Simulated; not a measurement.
# Tl3U, a composed functional: a self-consistent calculation at fixed positions

Program: an electronic-structure code (development build), plane waves with its own PAW datasets. The cell matches entry 1540128 of the Crystallography Open Database, at 1.021 times its volume per atom.

## Input

Lengths are in Å, energies in eV and positions fractional. Keys for the starting density, mixing and convergence are left out.

```yaml
crystal:
  lattice:
    - [4.70755206, 0.0, 0.0]
    - [0.0, 4.70755206, 0.0]
    - [0.0, 0.0, 4.70755206]
  atoms:
    - { symbol: Tl, position: [0.0, 0.5, 0.5] }
    - { symbol: Tl, position: [0.5, 0.0, 0.5] }
    - { symbol: Tl, position: [0.5, 0.5, 0.0] }
    - { symbol: U, position: [0.0, 0.0, 0.0] }
kpoints:
  mp_grid: { grid: [4, 4, 4], shift: [0.0, 0.0, 0.0] }
magnetization:
  spin_polarized: false
scf:
  occupations: { method: fermi_dirac }
  lower_state_search: "off"
hamiltonian:
  pseudopotentials: { kind: paw }
  xc:
    exchange: { pbe: { weight: 1.0, kappa: 0.857, mu: 0.2432 } }
    correlation: pbe
basis:
  ecutwfc: 420
```

## Result

- Free energy: -48596.0293 eV per cell, -12149.0073 eV per atom (its zero depends on the PAW datasets)
- Energy extrapolated to zero smearing: -48595.8429 eV per cell
- Valence electrons: 53
- k-points at the start of the run: 10
- Spin: not polarised

Electrons near each atom are the smooth valence density's integral over a sphere (radii in Å: Tl 1.40, U 1.40). The spheres may overlap, only waves up to 11 Å⁻¹ are summed, and the values aren't ionic charges.

| Atom | Electrons |
|---|---|
| Tl 1 | 11.38 |
| Tl 2 | 11.38 |
| Tl 3 | 11.38 |
| U 4 | 10.81 |

Long-wave Fourier components of the smooth valence density, as the integral over the cell of the density times exp(-iG·r), in electrons:

| h k l | d, Å | Re | Im |
|---|---|---|---|
| 0 0 1 | 4.708 | -0.56 | 0.00 |
| 0 1 0 | 4.708 | -0.56 | 0.00 |
| 1 0 0 | 4.708 | -0.56 | 0.00 |
| 0 1 1 | 3.329 | -1.41 | 0.00 |
| 0 1 -1 | 3.329 | -1.41 | 0.00 |
| 1 0 1 | 3.329 | -1.41 | 0.00 |
| 1 0 -1 | 3.329 | -1.41 | 0.00 |
| 1 1 0 | 3.329 | -1.41 | 0.00 |
| 1 -1 0 | 3.329 | -1.41 | 0.00 |
| 1 1 1 | 2.718 | 23.0 | 0.00 |
| 1 1 -1 | 2.718 | 23.0 | 0.00 |
| 1 -1 1 | 2.718 | 23.0 | 0.00 |
| 1 -1 -1 | 2.718 | 23.0 | 0.00 |
| 0 0 2 | 2.354 | 18.4 | 0.00 |

This state isn't known to be the ground state.
